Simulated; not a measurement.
# K2SeCl6, a composed functional: a self-consistent calculation at fixed positions

Program: an electronic-structure code (development build), plane waves with its own PAW datasets. The cell is a known structure type with other elements put in, then strained and with its atoms displaced. It was generated, and needn't be a real material.

## Input

Lengths are in Å, energies in eV and positions fractional. Keys for the starting density, mixing and convergence are left out.

```yaml
crystal:
  lattice:
    - [0.018947, 5.020179, 5.098842]
    - [5.17281, -0.018989, 5.136777]
    - [5.18162, 5.066926, -0.0278]
  atoms:
    - { symbol: K, position: [0.257368, 0.248692, 0.241199] }
    - { symbol: K, position: [0.779356, 0.73042, 0.739181] }
    - { symbol: Se, position: [0.995496, 0.981201, 0.021176] }
    - { symbol: Cl, position: [0.764182, 0.238489, 0.246257] }
    - { symbol: Cl, position: [0.247723, 0.740629, 0.236144] }
    - { symbol: Cl, position: [0.234173, 0.758406, 0.764224] }
    - { symbol: Cl, position: [0.759839, 0.235773, 0.757037] }
    - { symbol: Cl, position: [0.23982, 0.256573, 0.739078] }
    - { symbol: Cl, position: [0.749886, 0.764223, 0.221972] }
kpoints:
  mp_grid: { grid: [3, 3, 3], shift: [0.0, 0.0, 0.0] }
magnetization:
  spin_polarized: false
scf:
  occupations: { method: fermi_dirac }
  lower_state_search: "off"
hamiltonian:
  pseudopotentials: { kind: paw }
  xc: { exchange: r2scan, correlation: pbesol }
basis:
  ecutwfc: 500
```

## Result

- Free energy: -15105.7177 eV per cell, -1678.4131 eV per atom (its zero depends on the PAW datasets)
- Energy extrapolated to zero smearing: -15105.7177 eV per cell
- Valence electrons: 76
- k-points at the start of the run: 14
- Spin: not polarised

Electrons near each atom are the smooth valence density's integral over a sphere (radii in Å: K 1.40, Se 1.40, Cl 1.28). The spheres may overlap, only waves up to 11 Å⁻¹ are summed, and the values aren't ionic charges.

| Atom | Electrons |
|---|---|
| K 1 | 7.78 |
| K 2 | 7.78 |
| Se 3 | 14.64 |
| Cl 4 | 6.17 |
| Cl 5 | 6.19 |
| Cl 6 | 6.17 |
| Cl 7 | 6.17 |
| Cl 8 | 6.15 |
| Cl 9 | 6.18 |

Long-wave Fourier components of the smooth valence density, as its integral over the cell times exp(-iG·r), in electrons:

| h k l | d, Å | Re | Im |
|---|---|---|---|
| 0 0 1 | 5.941 | 15.8 | -1.57 |
| 0 1 0 | 5.927 | 14.2 | 1.39 |
| 1 1 1 | 5.897 | 15.2 | 0.23 |
| 1 0 0 | 5.868 | 16.9 | 0.25 |
| 0 1 1 | 5.168 | 10.8 | -0.02 |
| 1 1 0 | 5.131 | 10.5 | 3.77 |
| 1 0 1 | 5.053 | 10.4 | 0.78 |
| 1 2 1 | 3.645 | 14.2 | 3.57 |
| 1 0 -1 | 3.638 | 14.3 | -0.10 |
| 0 1 -1 | 3.624 | 14.3 | 4.52 |
| 1 1 2 | 3.623 | 14.3 | 0.91 |
| 1 -1 0 | 3.603 | 14.2 | -1.39 |
| 2 1 1 | 3.577 | 14.4 | -2.30 |
| 0 1 2 | 3.115 | 11.6 | -1.12 |

This state isn't known to be the ground state.
